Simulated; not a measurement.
# Cu5Sr, a composed functional: a self-consistent calculation at fixed positions

Program: an electronic-structure code (development build), plane waves with its own PAW datasets. The cell is strained, with displaced atoms. It was generated, and needn't be a real material.

## Input

Lengths are in Å, energies in eV and positions fractional. Keys for the starting density, mixing and convergence are left out.

```yaml
crystal:
  lattice:
    - [5.278682, -0.014527, 0.024091]
    - [-2.651922, 4.545319, -0.035044]
    - [0.018582, -0.020484, 4.080653]
  atoms:
    - { symbol: Cu, position: [0.345422, 0.684173, 0.008628] }
    - { symbol: Cu, position: [0.667002, 0.331761, 0.990774] }
    - { symbol: Sr, position: [0.985039, 0.998455, 0.009857] }
    - { symbol: Cu, position: [0.499395, 0.995458, 0.496806] }
    - { symbol: Cu, position: [0.50477, 0.507823, 0.505017] }
    - { symbol: Cu, position: [0.000915, 0.503884, 0.504522] }
kpoints:
  mp_grid: { grid: [4, 4, 5], shift: [0.0, 0.5, 0.0] }
magnetization:
  spin_polarized: false
scf:
  occupations: { method: fermi_dirac }
  lower_state_search: "off"
hamiltonian:
  pseudopotentials: { kind: paw }
  xc: { exchange: { rpw86: 0.73, b88: 0.27 }, correlation: pbe }
basis:
  ecutwfc: 420
```

## Result

- Free energy: -36816.8376 eV per cell, -6136.1396 eV per atom (its zero depends on the PAW datasets)
- Energy extrapolated to zero smearing: -36816.7881 eV per cell
- Valence electrons: 105
- k-points at the start of the run: 40
- Spin: not polarised

Electrons near each atom are the smooth valence density's integral over a sphere (radii in Å: Cu 1.40, Sr 1.40). The spheres may overlap, only waves up to 11 Å⁻¹ are summed, and the values aren't ionic charges.

| Atom | Electrons |
|---|---|
| Cu 1 | 18.60 |
| Cu 2 | 18.58 |
| Sr 3 | 8.09 |
| Cu 4 | 18.64 |
| Cu 5 | 18.60 |
| Cu 6 | 18.60 |

Long-wave Fourier components of the smooth valence density, as the integral over the cell of the density times exp(-iG·r), in electrons:

| h k l | d, Å | Re | Im |
|---|---|---|---|
| 1 -1 0 | 4.574 | -27.5 | 0.81 |
| 1 0 0 | 4.552 | -27.9 | 1.69 |
| 0 1 0 | 4.538 | -25.0 | 2.53 |
| 0 0 1 | 4.080 | -10.0 | 0.32 |
| 1 -1 1 | 3.064 | 5.62 | -0.11 |
| 0 1 -1 | 3.049 | 4.85 | 0.77 |
| 1 0 1 | 3.043 | 2.41 | 0.73 |
| 1 0 -1 | 3.034 | 5.17 | 0.75 |
| 1 -1 -1 | 3.025 | 2.68 | -0.19 |
| 0 1 1 | 3.019 | 7.68 | -2.36 |
| 2 -1 0 | 2.639 | 17.5 | -0.40 |
| 1 -2 0 | 2.631 | 17.4 | 2.33 |
| 1 1 0 | 2.619 | 17.2 | -3.13 |
| 2 -2 0 | 2.287 | 29.0 | 0.59 |

This state isn't known to be the ground state.
